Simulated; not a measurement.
# Ni3In3, a composed functional: a self-consistent calculation at fixed positions

Program: an electronic-structure code (development build), plane waves with its own PAW datasets. The cell matches entry 7222871 of the Crystallography Open Database, at 0.985 times its volume per atom.

## Input

Lengths are in Å, energies in eV and positions fractional. Keys for the starting density, mixing and convergence are left out.

```yaml
crystal:
  lattice:
    - [4.516764, 0.0, 0.0]
    - [-2.258382, 3.911637, 0.0]
    - [0.0, 0.0, 4.317788]
  atoms:
    - { symbol: Ni, position: [0.5, 0.0, 0.0] }
    - { symbol: Ni, position: [0.5, 0.5, 0.0] }
    - { symbol: Ni, position: [0.0, 0.5, 0.0] }
    - { symbol: In, position: [0.3333, 0.6667, 0.5] }
    - { symbol: In, position: [0.6666, 0.3333, 0.5] }
    - { symbol: In, position: [0.0, 0.0, 0.0] }
kpoints:
  mp_grid: { grid: [3, 3, 3], shift: [0, 0, 0] }
magnetization:
  spin_polarized: false
scf:
  occupations: { method: fermi_dirac }
hamiltonian:
  pseudopotentials: { kind: paw }
  xc: { preset: r2scan0, exx: 0.362 }
basis:
  ecutwfc: 500
```

## Result

The hybrid ran on the mesh above. Its free energy and density were then corrected to a 5×5×4 mesh, by adding the change that an r2SCAN run showed between the two meshes.

- Free energy: -34353.5004 eV per cell, -5725.5834 eV per atom (its zero depends on the PAW datasets)
- Valence electrons: 93
- k-points at the start of the run: 8
- Spin: not polarised

Electrons near each atom are the smooth valence density's integral over a sphere (radii in Å: Ni 1.38, In 1.40). The spheres may overlap, only waves up to 11 Å⁻¹ are summed, and the values aren't ionic charges.

| Atom | Electrons |
|---|---|
| Ni 1 | 18.96 |
| Ni 2 | 18.96 |
| Ni 3 | 18.96 |
| In 4 | 12.05 |
| In 5 | 12.05 |
| In 6 | 12.42 |

Long-wave Fourier components of the smooth valence density, as its integral over the cell times exp(-iG·r), in electrons:

| h k l | d, Å | Re | Im |
|---|---|---|---|
| 0 0 1 | 4.318 | 37.5 | 0.00 |
| 0 1 0 | 3.912 | -15.3 | 0.00 |
| 1 0 0 | 3.912 | -15.3 | 0.00 |
| 1 -1 0 | 3.912 | -15.3 | 0.00 |
| 0 1 1 | 2.899 | 1.19 | 0.00 |
| 0 1 -1 | 2.899 | 1.19 | 0.00 |
| 1 0 1 | 2.899 | 1.21 | 0.00 |
| 1 0 -1 | 2.899 | 1.21 | 0.00 |
| 1 -1 1 | 2.899 | 1.21 | 0.00 |
| 1 -1 -1 | 2.899 | 1.21 | 0.00 |
| 1 1 0 | 2.258 | 5.20 | 0.00 |
| 1 -2 0 | 2.258 | 5.20 | 0.00 |
| 2 -1 0 | 2.258 | 5.11 | 0.01 |
| 0 0 2 | 2.159 | 49.3 | 0.00 |

This state isn't known to be the ground state.
